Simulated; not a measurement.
# H6CoMnSr2, r2SCAN: a self-consistent calculation at fixed positions

Program: an electronic-structure code (development build), plane waves with its own PAW datasets. The cell is a known structure type with other elements put in, then strained and with its atoms displaced. It was generated, and needn't be a real material.

## Input

Lengths are in Å, energies in eV and positions fractional. Keys for the starting density, mixing and convergence are left out.

```yaml
crystal:
  lattice:
    - [0.052051, 5.530089, 0.118364]
    - [5.768094, 0.052051, -0.03646]
    - [2.936129, 2.706478, -3.914488]
  atoms:
    - { symbol: H, position: [0.213853, 0.279758, 0.033252] }
    - { symbol: H, position: [0.293139, 0.781447, 0.987607] }
    - { symbol: H, position: [0.770608, 0.717949, 0.982372] }
    - { symbol: H, position: [0.703447, 0.223686, 0.022884] }
    - { symbol: Co, position: [0.057242, 0.043063, 0.941353] }
    - { symbol: Mn, position: [0.45549, 0.508231, 0.013908] }
    - { symbol: Sr, position: [0.793646, 0.267957, 0.468893] }
    - { symbol: Sr, position: [0.263217, 0.739975, 0.49498] }
    - { symbol: H, position: [0.264683, 0.266186, 0.458286] }
    - { symbol: H, position: [0.784725, 0.72908, 0.510549] }
kpoints:
  mp_grid: { grid: [4, 4, 5], shift: [0.0, 0.0, 0.5] }
magnetization:
  spin_polarized: false
scf:
  occupations: { method: gaussian, width: 0.1746 }
  lower_state_search: "off"
hamiltonian:
  pseudopotentials: { kind: paw }
  xc: r2scan
basis:
  ecutwfc: 500
```

## Result

- Free energy: -16241.2669 eV per cell, -1624.1267 eV per atom (its zero depends on the PAW datasets)
- Energy extrapolated to zero smearing: -16241.1929 eV per cell
- Valence electrons: 58
- k-points at the start of the run: 42
- Spin: not polarised

Electrons near each atom are the smooth valence density's integral over a sphere (radii in Å: H 0.66, Co 1.39, Mn 1.40, Sr 1.40). The spheres may overlap, only waves up to 11 Å⁻¹ are summed, and the values aren't ionic charges.

| Atom | Electrons |
|---|---|
| H 1 | 0.66 |
| H 2 | 0.65 |
| H 3 | 0.61 |
| H 4 | 0.60 |
| Co 5 | 16.18 |
| Mn 6 | 14.47 |
| Sr 7 | 8.02 |
| Sr 8 | 8.01 |
| H 9 | 0.66 |
| H 10 | 0.61 |

Long-wave Fourier components of the smooth valence density, as its integral over the cell times exp(-iG·r), in electrons:

| h k l | d, Å | Re | Im |
|---|---|---|---|
| 0 1 1 | 4.689 | 1.63 | 3.27 |
| 0 1 0 | 4.629 | 0.10 | -3.30 |
| 1 0 0 | 4.623 | 2.86 | -8.99 |
| 1 0 1 | 4.440 | 1.48 | -2.24 |
| 1 1 1 | 4.028 | 15.1 | -1.00 |
| 1 -1 0 | 3.953 | 15.0 | 4.30 |
| 0 0 1 | 3.953 | 14.9 | 2.36 |
| 0 2 1 | 2.884 | 29.7 | -3.22 |
| 1 -1 -1 | 2.853 | 27.0 | -3.17 |
| 1 1 0 | 2.853 | 26.5 | -6.54 |
| 1 1 2 | 2.791 | 29.1 | 1.92 |
| 2 0 1 | 2.763 | 26.8 | -1.96 |
| 1 -1 1 | 2.741 | 28.0 | 5.48 |
| 1 2 1 | 2.455 | 3.04 | -6.69 |

This state isn't known to be the ground state.
